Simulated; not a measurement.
# NiZr3O12Ba4, r2SCAN +U: a self-consistent calculation at fixed positions

Program: an electronic-structure code (development build), plane waves with its own PAW datasets. The cell is a crystal's, with a point defect. It was generated, and needn't be a real material.

## Input

Lengths are in Å, energies in eV and positions fractional. Keys for the starting density, mixing and convergence are left out.

```yaml
crystal:
  lattice:
    - [4.23935614, 4.23935614, 0.0]
    - [-4.23935614, 4.23935614, 0.0]
    - [0.0, 0.0, 8.47871227]
  atoms:
    - { symbol: Ni, position: [0.0, 0.0, 0.0], spin: 3.0 }
    - { symbol: Zr, position: [0.0, 0.0, 0.5] }
    - { symbol: Zr, position: [0.5, 0.5, 0.0] }
    - { symbol: Zr, position: [0.5, 0.5, 0.5] }
    - { symbol: O, position: [0.254672396, 0.745327604, 0.0] }
    - { symbol: O, position: [0.25, 0.75, 0.5] }
    - { symbol: O, position: [0.745327604, 0.254672396, 0.0] }
    - { symbol: O, position: [0.75, 0.25, 0.5] }
    - { symbol: O, position: [0.254672396, 0.254672396, 0.0] }
    - { symbol: O, position: [0.25, 0.25, 0.5] }
    - { symbol: O, position: [0.745327604, 0.745327604, 0.0] }
    - { symbol: O, position: [0.75, 0.75, 0.5] }
    - { symbol: O, position: [0.0, 0.0, 0.254672396] }
    - { symbol: O, position: [0.0, 0.0, 0.745327604] }
    - { symbol: O, position: [0.5, 0.5, 0.25] }
    - { symbol: O, position: [0.5, 0.5, 0.75] }
    - { symbol: Ba, position: [0.5, 0.0, 0.25] }
    - { symbol: Ba, position: [0.5, 0.0, 0.75] }
    - { symbol: Ba, position: [0.0, 0.5, 0.25] }
    - { symbol: Ba, position: [0.0, 0.5, 0.75] }
kpoints:
  mp_grid: { grid: [3, 3, 2], shift: [0.0, 0.0, 0.0] }
magnetization:
  spin_polarized: true
scf:
  occupations: { method: fermi_dirac }
hamiltonian:
  pseudopotentials: { kind: paw }
  xc: r2scan
  hubbard:
    projectors: all-electron-ortho-atomic
    sites: [{ species: Ni, l: d, u_eff: 4.86 }]
basis:
  ecutwfc: 500
total_charge: -1
```

## Result

- Free energy: -49131.1168 eV per cell, -2456.5558 eV per atom (its zero depends on the PAW datasets)
- Energy extrapolated to zero smearing: -49131.0662 eV per cell
- Valence electrons: 167
- k-points at the start of the run: 6
- Spin: collinear
- Total spin moment of the cell: about 1.1 μB

Electrons near each atom are the smooth valence density's integral over a sphere (radii in Å: Ni 1.38, Zr 1.40, O 0.95, Ba 1.40). The spheres may overlap, only waves up to 11 Å⁻¹ are summed, and the values aren't ionic charges. The spin moments are the program's own, from other spheres that don't overlap.

| Atom | Electrons | Spin moment, μB |
|---|---|---|
| Ni 1 | 17.16 | 1.69 |
| Zr 2 | 10.39 | 0.01 |
| Zr 3 | 10.46 | 0.01 |
| Zr 4 | 10.34 | 0.00 |
| O 5 | 5.66 | -0.13 |
| O 6 | 5.75 | 0.00 |
| O 7 | 5.66 | -0.13 |
| O 8 | 5.75 | 0.00 |
| O 9 | 5.66 | -0.13 |
| O 10 | 5.75 | 0.00 |
| O 11 | 5.66 | -0.13 |
| O 12 | 5.75 | 0.00 |
| O 13 | 5.67 | -0.08 |
| O 14 | 5.67 | -0.08 |
| O 15 | 5.75 | -0.01 |
| O 16 | 5.75 | -0.01 |
| Ba 17 | 7.36 | 0.00 |
| Ba 18 | 7.36 | 0.00 |
| Ba 19 | 7.36 | 0.00 |
| Ba 20 | 7.36 | 0.00 |

Eigenvalues of the Hubbard occupation matrices (spin up; spin down):

- Ni 1 3d: 0.97 0.97 1.00 1.00 1.00; 0.11 0.11 1.00 1.00 1.00

Long-wave Fourier components of the smooth valence density, as its integral over the cell times exp(-iG·r), in electrons:

| h k l | d, Å | Re | Im |
|---|---|---|---|
| 0 0 1 | 8.479 | 6.22 | 0.00 |
| 0 1 0 | 5.995 | 6.19 | 0.00 |
| 1 0 0 | 5.995 | 6.19 | 0.00 |
| 0 1 1 | 4.895 | 6.08 | 0.00 |
| 0 1 -1 | 4.895 | 6.08 | 0.00 |
| 1 0 1 | 4.895 | 6.08 | 0.00 |
| 1 0 -1 | 4.895 | 6.08 | 0.00 |
| 1 1 0 | 4.239 | 38.3 | 0.00 |
| 1 -1 0 | 4.239 | 38.3 | 0.00 |
| 0 0 2 | 4.239 | 38.2 | 0.00 |
| 1 1 1 | 3.792 | 7.08 | 0.00 |
| 1 1 -1 | 3.792 | 7.08 | 0.00 |
| 1 -1 1 | 3.792 | 7.08 | 0.00 |
| 1 -1 -1 | 3.792 | 7.08 | 0.00 |

This state isn't known to be the ground state.
